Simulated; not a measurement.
# Ho4H4Rh, r2SCAN: a self-consistent calculation at fixed positions

Program: an electronic-structure code (development build), plane waves with its own PAW datasets. The cell is a known structure type with other elements put in, then strained and with its atoms displaced. It was generated, and needn't be a real material.

## Input

Lengths are in Å, energies in eV and positions fractional. Keys for the starting density, mixing and convergence are left out.

```yaml
crystal:
  lattice:
    - [-0.046353, -0.042749, 4.941047]
    - [3.787998, -3.904405, 2.467747]
    - [3.802459, 3.872513, -2.539175]
  atoms:
    - { symbol: Ho, position: [0.200565, 0.167036, 0.595273] }
    - { symbol: Ho, position: [0.424374, 0.377295, 0.220151] }
    - { symbol: Ho, position: [0.784878, 0.84239, 0.380183] }
    - { symbol: Ho, position: [0.590287, 0.629462, 0.808105] }
    - { symbol: H, position: [0.28636, 0.761443, 0.332348] }
    - { symbol: H, position: [0.063732, 0.662346, 0.791455] }
    - { symbol: H, position: [0.694916, 0.239486, 0.641864] }
    - { symbol: H, position: [0.923149, 0.359922, 0.255605] }
    - { symbol: Rh, position: [0.9924, 0.022902, 0.031718] }
kpoints:
  mp_grid: { grid: [4, 4, 4], shift: [0.0, 0.5, 0.5] }
magnetization:
  spin_polarized: true
scf:
  occupations: { method: fermi_dirac }
hamiltonian:
  pseudopotentials: { kind: paw }
  xc: r2scan
basis:
  ecutwfc: 500
```

## Result

- Free energy: -51808.7188 eV per cell, -5756.5243 eV per atom (its zero depends on the PAW datasets)
- Energy extrapolated to zero smearing: -51808.5288 eV per cell
- Valence electrons: 105
- k-points at the start of the run: 32
- Spin: collinear
- Total spin moment of the cell: about 16.1 μB

Electrons near each atom are the smooth valence density's integral over a sphere (radii in Å: Ho 1.40, H 0.66, Rh 1.40). The spheres may overlap, only waves up to 11 Å⁻¹ are summed, and the values aren't ionic charges. The spin moments are the program's own, from other spheres that don't overlap.

| Atom | Electrons | Spin moment, μB |
|---|---|---|
| Ho 1 | 18.92 | 3.69 |
| Ho 2 | 18.90 | 3.69 |
| Ho 3 | 18.92 | 3.71 |
| Ho 4 | 18.87 | 3.67 |
| H 5 | 0.63 | -0.01 |
| H 6 | 0.60 | 0.00 |
| H 7 | 0.63 | 0.00 |
| H 8 | 0.63 | -0.01 |
| Rh 9 | 16.02 | -0.16 |

Long-wave Fourier components of the smooth valence density, as its integral over the cell times exp(-iG·r), in electrons:

| h k l | d, Å | Re | Im |
|---|---|---|---|
| 0 1 0 | 5.440 | 7.34 | -2.09 |
| 0 0 1 | 5.394 | -4.46 | -6.05 |
| 1 1 -1 | 4.196 | -10.9 | 0.84 |
| 1 0 -1 | 4.176 | -4.39 | 4.29 |
| 1 0 0 | 4.131 | -5.21 | 2.36 |
| 1 1 0 | 4.105 | 0.58 | -2.07 |
| 0 1 -1 | 3.866 | -0.97 | 5.13 |
| 0 1 1 | 3.795 | -11.1 | -0.78 |
| 1 1 -2 | 2.851 | 5.06 | -0.75 |
| 1 2 -1 | 2.842 | 55.8 | -2.53 |
| 1 0 -2 | 2.830 | 58.2 | 4.69 |
| 1 -1 0 | 2.823 | 57.0 | 2.96 |
| 1 -1 -1 | 2.823 | -1.42 | 4.60 |
| 1 2 0 | 2.799 | -2.75 | -3.09 |

This state isn't known to be the ground state. An open f shell has many self-consistent states, and a run often ends in a higher one.
